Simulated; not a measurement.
# K4P4Eu2In2, PBE: a self-consistent calculation at fixed positions

Program: an electronic-structure code (development build), plane waves with its own PAW datasets. The cell is a known structure type with other elements put in, at an estimated volume. It was generated, and needn't be a real material.

## Input

Lengths are in Å, energies in eV and positions fractional. Keys for the starting density, mixing and convergence are left out.

```yaml
crystal:
  lattice:
    - [0.0, 0.0, 6.784606]
    - [6.80672, 0.0, 0.0]
    - [3.40336, 7.624837, -3.392303]
  atoms:
    - { symbol: K, position: [0.82266, 0.41528, 0.64532] }
    - { symbol: K, position: [0.17734, 0.58472, 0.35468] }
    - { symbol: K, position: [0.67734, 0.0606, 0.35468] }
    - { symbol: K, position: [0.32266, 0.9394, 0.64532] }
    - { symbol: P, position: [0.59868, 0.6155, 0.19736] }
    - { symbol: P, position: [0.40132, 0.3845, 0.80264] }
    - { symbol: P, position: [0.90132, 0.81286, 0.80264] }
    - { symbol: P, position: [0.09868, 0.18714, 0.19736] }
    - { symbol: Eu, position: [0.25, 0.0, 0.0] }
    - { symbol: Eu, position: [0.75, 0.0, 0.0] }
    - { symbol: In, position: [0.75, 0.5, 0.0] }
    - { symbol: In, position: [0.25, 0.5, 0.0] }
kpoints:
  mp_grid: { grid: [3, 3, 3], shift: [0.0, 0.0, 0.0] }
magnetization:
  spin_polarized: false
scf:
  occupations: { method: fermi_dirac }
  lower_state_search: "off"
hamiltonian:
  pseudopotentials: { kind: paw }
  xc: pbe
basis:
  ecutwfc: 420
```

## Result

- Free energy: -37894.6581 eV per cell, -3157.8882 eV per atom (its zero depends on the PAW datasets)
- Energy extrapolated to zero smearing: -37893.7979 eV per cell
- Valence electrons: 116
- k-points at the start of the run: 8
- Spin: not polarised

Electrons near each atom are the smooth valence density's integral over a sphere (radii in Å: K 1.40, P 1.39, Eu 1.40, In 1.40). The spheres may overlap, only waves up to 11 Å⁻¹ are summed, and the values aren't ionic charges.

| Atom | Electrons |
|---|---|
| K 1 | 7.85 |
| K 2 | 7.85 |
| K 3 | 7.85 |
| K 4 | 7.85 |
| P 5 | 4.39 |
| P 6 | 4.39 |
| P 7 | 4.39 |
| P 8 | 4.39 |
| Eu 9 | 14.86 |
| Eu 10 | 14.86 |
| In 11 | 11.51 |
| In 12 | 11.51 |

Long-wave Fourier components of the smooth valence density, as its integral over the cell times exp(-iG·r), in electrons:

| h k l | d, Å | Re | Im |
|---|---|---|---|
| 0 0 1 | 7.625 | 40.3 | 0.00 |
| 0 1 0 | 6.216 | 4.64 | 0.00 |
| 0 1 1 | 6.216 | 4.64 | 0.00 |
| 0 1 -1 | 4.073 | 4.48 | 0.00 |
| 0 1 2 | 4.073 | 4.48 | 0.00 |
| 1 1 1 | 4.065 | 8.58 | 0.00 |
| 1 1 -1 | 4.065 | -8.58 | 0.00 |
| 1 -1 0 | 4.065 | -8.58 | 0.00 |
| 1 -1 -2 | 4.065 | 8.58 | 0.00 |
| 0 0 2 | 3.812 | 26.3 | 0.00 |
| 0 2 1 | 3.403 | 7.63 | 0.00 |
| 2 0 -1 | 3.392 | -6.35 | 0.00 |
| 0 2 0 | 3.108 | 45.8 | 0.00 |
| 0 2 2 | 3.108 | 45.8 | 0.00 |

This state isn't known to be the ground state.
